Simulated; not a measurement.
# CeAg2In, a composed functional: a self-consistent calculation at fixed positions

Program: an electronic-structure code (development build), plane waves with its own PAW datasets. The cell is a known structure type with other elements put in, then strained and with its atoms displaced. It was generated, and needn't be a real material.

## Input

Lengths are in Å, energies in eV and positions fractional. Keys for the starting density, mixing and convergence are left out.

```yaml
crystal:
  lattice:
    - [0.034239, 3.467378, 3.442425]
    - [3.534176, -0.055149, 3.531813]
    - [3.503108, 3.525698, -0.024081]
  atoms:
    - { symbol: Ce, position: [0.043306, 0.981734, 0.964106] }
    - { symbol: Ag, position: [0.33985, 0.249504, 0.231376] }
    - { symbol: Ag, position: [0.766823, 0.770381, 0.640626] }
    - { symbol: In, position: [0.52807, 0.486106, 0.516774] }
kpoints:
  mp_grid: { grid: [5, 5, 5], shift: [0.0, 0.0, 0.0] }
magnetization:
  spin_polarized: false
scf:
  occupations: { method: fermi_dirac }
  lower_state_search: "off"
hamiltonian:
  pseudopotentials: { kind: paw }
  xc: { exchange: { pbe: 0.85, slater: 0.15 }, correlation: lyp }
basis:
  ecutwfc: 420
```

## Result

- Free energy: -27217.5096 eV per cell, -6804.3774 eV per atom (its zero depends on the PAW datasets)
- Energy extrapolated to zero smearing: -27217.3948 eV per cell
- Valence electrons: 63
- k-points at the start of the run: 63
- Spin: not polarised

Electrons near each atom are the smooth valence density's integral over a sphere (radii in Å: Ce 1.40, Ag 1.40, In 1.40). The spheres may overlap, only waves up to 11 Å⁻¹ are summed, and the values aren't ionic charges.

| Atom | Electrons |
|---|---|
| Ce 1 | 9.44 |
| Ag 2 | 18.22 |
| Ag 3 | 18.27 |
| In 4 | 11.59 |

Long-wave Fourier components of the smooth valence density, as its integral over the cell times exp(-iG·r), in electrons:

| h k l | d, Å | Re | Im |
|---|---|---|---|
| 0 1 0 | 4.118 | -0.59 | -0.16 |
| 0 0 1 | 4.070 | -10.5 | -0.79 |
| 1 1 1 | 4.033 | 10.6 | 2.35 |
| 1 0 0 | 3.981 | -9.14 | 2.06 |
| 1 0 1 | 3.523 | -10.3 | -4.29 |
| 0 1 1 | 3.501 | -11.7 | -7.32 |
| 1 1 0 | 3.497 | -11.2 | 9.02 |
| 0 1 -1 | 2.523 | 27.7 | -8.32 |
| 1 2 1 | 2.498 | 29.3 | -1.25 |
| 1 1 2 | 2.485 | 23.5 | 5.36 |
| 1 -1 0 | 2.482 | 28.6 | -8.30 |
| 1 0 -1 | 2.451 | 24.3 | -16.1 |
| 2 1 1 | 2.443 | 24.1 | -8.14 |
| 1 -1 1 | 2.144 | -12.8 | 0.23 |

This state isn't known to be the ground state.
